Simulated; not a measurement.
# AsZr, r2SCAN: a self-consistent calculation at fixed positions

Program: an electronic-structure code (development build), plane waves with its own PAW datasets. The cell is a known structure type with other elements put in, at an estimated volume. It was generated, and needn't be a real material.

## Input

Lengths are in Å, energies in eV and positions fractional. Keys for the starting density, mixing and convergence are left out.

```yaml
crystal:
  lattice:
    - [0.0, 2.601095, 2.601095]
    - [2.601095, 0.0, 2.601095]
    - [2.601095, 2.601095, 0.0]
  atoms:
    - { symbol: As, position: [0.0, 0.0, 0.0] }
    - { symbol: Zr, position: [0.5, 0.5, 0.5] }
kpoints:
  mp_grid: { grid: [6, 6, 6], shift: [0.0, 0.0, 0.0] }
magnetization:
  spin_polarized: false
scf:
  occupations: { method: fermi_dirac }
  lower_state_search: "off"
hamiltonian:
  pseudopotentials: { kind: paw }
  xc: r2scan
basis:
  ecutwfc: 500
```

## Result

- Free energy: -9061.7960 eV per cell, -4530.8980 eV per atom (its zero depends on the PAW datasets)
- Energy extrapolated to zero smearing: -9061.7771 eV per cell
- Valence electrons: 27
- k-points at the start of the run: 16
- Spin: not polarised

Electrons near each atom are the smooth valence density's integral over a sphere (radii in Å: As 1.40, Zr 1.40). The spheres may overlap, only waves up to 11 Å⁻¹ are summed, and the values aren't ionic charges.

| Atom | Electrons |
|---|---|
| As 1 | 14.71 |
| Zr 2 | 10.32 |

Long-wave Fourier components of the smooth valence density, as the integral over the cell of the density times exp(-iG·r), in electrons:

| h k l | d, Å | Re | Im |
|---|---|---|---|
| 0 0 1 | 3.003 | 4.23 | 0.00 |
| 0 1 0 | 3.003 | 4.23 | 0.00 |
| 1 0 0 | 3.003 | 4.23 | 0.00 |
| 1 1 1 | 3.003 | 4.23 | 0.00 |
| 0 1 1 | 2.601 | 14.0 | 0.00 |
| 1 0 1 | 2.601 | 14.0 | 0.00 |
| 1 1 0 | 2.601 | 14.0 | 0.00 |
| 0 1 -1 | 1.839 | 9.12 | 0.00 |
| 1 0 -1 | 1.839 | 9.12 | 0.00 |
| 1 1 2 | 1.839 | 9.12 | 0.00 |
| 1 -1 0 | 1.839 | 9.12 | 0.00 |
| 1 2 1 | 1.839 | 9.12 | 0.00 |
| 2 1 1 | 1.839 | 9.12 | 0.00 |
| 0 1 2 | 1.569 | 3.65 | 0.00 |

This state isn't known to be the ground state.
